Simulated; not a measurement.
# Ru2MnSb, PBE: a self-consistent calculation at fixed positions

Program: an electronic-structure code (development build), plane waves with its own PAW datasets. The cell is a known structure type with other elements put in, at an estimated volume. It was generated, and needn't be a real material.

## Input

Lengths are in Å, energies in eV and positions fractional. Keys for the starting density, mixing and convergence are left out.

```yaml
crystal:
  lattice:
    - [0.0, 3.084416, 3.084416]
    - [3.084416, 0.0, 3.084416]
    - [3.084416, 3.084416, 0.0]
  atoms:
    - { symbol: Ru, position: [0.25, 0.25, 0.25] }
    - { symbol: Ru, position: [0.75, 0.75, 0.75] }
    - { symbol: Mn, position: [0.0, 0.0, 0.0] }
    - { symbol: Sb, position: [0.5, 0.5, 0.5] }
kpoints:
  mp_grid: { grid: [5, 5, 5], shift: [0.0, 0.0, 0.0] }
magnetization:
  spin_polarized: false
scf:
  occupations: { method: fermi_dirac, width: 0.0407 }
  lower_state_search: "off"
hamiltonian:
  pseudopotentials: { kind: paw }
  xc: pbe
basis:
  ecutwfc: 420
```

## Result

- Free energy: -22139.4028 eV per cell, -5534.8507 eV per atom (its zero depends on the PAW datasets)
- Energy extrapolated to zero smearing: -22139.3641 eV per cell
- Valence electrons: 62
- k-points at the start of the run: 10
- Spin: not polarised

Electrons near each atom are the smooth valence density's integral over a sphere (radii in Å: Ru 1.40, Mn 1.40, Sb 1.40). The spheres may overlap, only waves up to 11 Å⁻¹ are summed, and the values aren't ionic charges.

| Atom | Electrons |
|---|---|
| Ru 1 | 15.31 |
| Ru 2 | 15.31 |
| Mn 3 | 14.68 |
| Sb 4 | 13.50 |

Long-wave Fourier components of the smooth valence density, as its integral over the cell times exp(-iG·r), in electrons:

| h k l | d, Å | Re | Im |
|---|---|---|---|
| 0 0 1 | 3.562 | 1.41 | 0.00 |
| 0 1 0 | 3.562 | 1.41 | 0.00 |
| 1 0 0 | 3.562 | 1.41 | 0.00 |
| 1 1 1 | 3.562 | 1.41 | 0.00 |
| 0 1 1 | 3.084 | -0.17 | 0.00 |
| 1 0 1 | 3.084 | -0.17 | 0.00 |
| 1 1 0 | 3.084 | -0.17 | 0.00 |
| 0 1 -1 | 2.181 | 27.8 | 0.00 |
| 1 0 -1 | 2.181 | 27.8 | 0.00 |
| 1 1 2 | 2.181 | 27.8 | 0.00 |
| 1 2 1 | 2.181 | 27.8 | 0.00 |
| 1 -1 0 | 2.181 | 27.8 | 0.00 |
| 2 1 1 | 2.181 | 27.8 | 0.00 |
| 0 1 2 | 1.860 | 1.58 | 0.00 |

This state isn't known to be the ground state.
